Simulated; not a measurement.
# As3Ag3Ca3, a composed functional: a self-consistent calculation at fixed positions

Program: an electronic-structure code (development build), plane waves with its own PAW datasets. The cell is a known structure type with other elements put in, at an estimated volume. It was generated, and needn't be a real material.

## Input

Lengths are in Å, energies in eV and positions fractional. Keys for the starting density, mixing and convergence are left out.

```yaml
crystal:
  lattice:
    - [7.097401, 0.0, 0.0]
    - [-3.5487, 6.14653, 0.0]
    - [0.0, 0.0, 4.205046]
  atoms:
    - { symbol: As, position: [0.3333, 0.6667, 0.0] }
    - { symbol: As, position: [0.6667, 0.3333, 0.0] }
    - { symbol: Ag, position: [0.2505, 0.0, 0.0] }
    - { symbol: Ag, position: [0.7495, 0.7495, 0.0] }
    - { symbol: Ag, position: [0.0, 0.2505, 0.0] }
    - { symbol: Ca, position: [0.5871, 0.0, 0.5] }
    - { symbol: Ca, position: [0.4129, 0.4129, 0.5] }
    - { symbol: Ca, position: [0.0, 0.5871, 0.5] }
    - { symbol: As, position: [0.0, 0.0, 0.5] }
kpoints:
  mp_grid: { grid: [3, 3, 4], shift: [0.0, 0.0, 0.0] }
magnetization:
  spin_polarized: false
scf:
  occupations: { method: fermi_dirac, width: 0.0236 }
  lower_state_search: "off"
hamiltonian:
  pseudopotentials: { kind: paw }
  xc: { exchange: rpw86, correlation: pbe }
basis:
  ecutwfc: 420
```

## Result

- Free energy: -43089.1585 eV per cell, -4787.6843 eV per atom (its zero depends on the PAW datasets)
- Energy extrapolated to zero smearing: -43089.1585 eV per cell
- Valence electrons: 132
- k-points at the start of the run: 12
- Spin: not polarised

Electrons near each atom are the smooth valence density's integral over a sphere (radii in Å: As 1.40, Ag 1.40, Ca 1.40). The spheres may overlap, only waves up to 11 Å⁻¹ are summed, and the values aren't ionic charges.

| Atom | Electrons |
|---|---|
| As 1 | 14.22 |
| As 2 | 14.22 |
| Ag 3 | 18.15 |
| Ag 4 | 18.15 |
| Ag 5 | 18.15 |
| Ca 6 | 8.53 |
| Ca 7 | 8.53 |
| Ca 8 | 8.53 |
| As 9 | 14.18 |

Long-wave Fourier components of the smooth valence density, as its integral over the cell times exp(-iG·r), in electrons:

| h k l | d, Å | Re | Im |
|---|---|---|---|
| 0 1 0 | 6.146 | 11.0 | 0.00 |
| 1 0 0 | 6.146 | 11.0 | 0.00 |
| 1 -1 0 | 6.146 | 11.0 | 0.00 |
| 0 0 1 | 4.205 | 36.5 | 0.00 |
| 1 1 0 | 3.549 | 11.5 | -15.9 |
| 1 -2 0 | 3.549 | 11.5 | -15.9 |
| 2 -1 0 | 3.549 | 11.5 | 15.9 |
| 0 1 1 | 3.471 | -3.89 | 0.00 |
| 0 1 -1 | 3.471 | -3.89 | 0.00 |
| 1 0 1 | 3.471 | -3.89 | 0.00 |
| 1 0 -1 | 3.471 | -3.89 | 0.00 |
| 1 -1 1 | 3.471 | -3.90 | 0.00 |
| 1 -1 -1 | 3.471 | -3.90 | 0.00 |
| 0 2 0 | 3.073 | -1.99 | 0.00 |

This state isn't known to be the ground state.
